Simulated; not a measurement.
# Pt4Sm2, r2SCAN: a self-consistent calculation at fixed positions

Program: an electronic-structure code (development build), plane waves with its own PAW datasets. The cell is a known structure type with other elements put in, at an estimated volume. It was generated, and needn't be a real material.

## Input

Lengths are in Å, energies in eV and positions fractional. Keys for the starting density, mixing and convergence are left out.

```yaml
crystal:
  lattice:
    - [0.0, 3.86778385, 3.86778385]
    - [3.86778385, 0.0, 3.86778385]
    - [3.86778385, 3.86778385, 0.0]
  atoms:
    - { symbol: Pt, position: [0.625, 0.625, 0.625] }
    - { symbol: Pt, position: [0.125, 0.625, 0.625] }
    - { symbol: Pt, position: [0.625, 0.625, 0.125] }
    - { symbol: Pt, position: [0.625, 0.125, 0.625] }
    - { symbol: Sm, position: [0.0, 0.0, 0.0] }
    - { symbol: Sm, position: [0.25, 0.25, 0.25] }
kpoints:
  mp_grid: { grid: [4, 4, 4], shift: [0.0, 0.0, 0.0] }
magnetization:
  spin_polarized: false
scf:
  occupations: { method: cold, width: 0.1356 }
hamiltonian:
  pseudopotentials: { kind: paw }
  xc: r2scan
basis:
  ecutwfc: 500
```

## Result

- Free energy: -66660.1472 eV per cell, -11110.0245 eV per atom (its zero depends on the PAW datasets)
- Energy extrapolated to zero smearing: -66660.1744 eV per cell
- Valence electrons: 104
- k-points at the start of the run: 36 (the crystal's symmetry wasn't imposed)
- Spin: not polarised

Electrons near each atom are the smooth valence density's integral over a sphere (radii in Å: Pt 1.40, Sm 1.40). The spheres may overlap, only waves up to 11 Å⁻¹ are summed, and the values aren't ionic charges.

| Atom | Electrons |
|---|---|
| Pt 1 | 17.11 |
| Pt 2 | 17.11 |
| Pt 3 | 17.11 |
| Pt 4 | 17.11 |
| Sm 5 | 13.75 |
| Sm 6 | 13.75 |

Long-wave Fourier components of the smooth valence density, as its integral over the cell times exp(-iG·r), in electrons:

| h k l | d, Å | Re | Im |
|---|---|---|---|
| 0 0 1 | 4.466 | -8.44 | 8.45 |
| 0 1 0 | 4.466 | -8.45 | 8.44 |
| 1 0 0 | 4.466 | -8.44 | 8.44 |
| 1 1 1 | 4.466 | -8.44 | -8.44 |
| 1 2 1 | 2.735 | 15.6 | 0.00 |
| 2 1 1 | 2.735 | 15.6 | 0.00 |
| 0 1 -1 | 2.735 | 15.6 | -0.01 |
| 1 0 -1 | 2.735 | 15.6 | 0.00 |
| 1 1 2 | 2.735 | 15.6 | 0.00 |
| 1 -1 0 | 2.735 | 15.6 | 0.00 |
| 1 1 -1 | 2.332 | 18.0 | -18.0 |
| 1 2 0 | 2.332 | 18.0 | 18.0 |
| 1 2 2 | 2.332 | 18.0 | -18.0 |
| 2 1 0 | 2.332 | 18.0 | 18.0 |

This state isn't known to be the ground state.
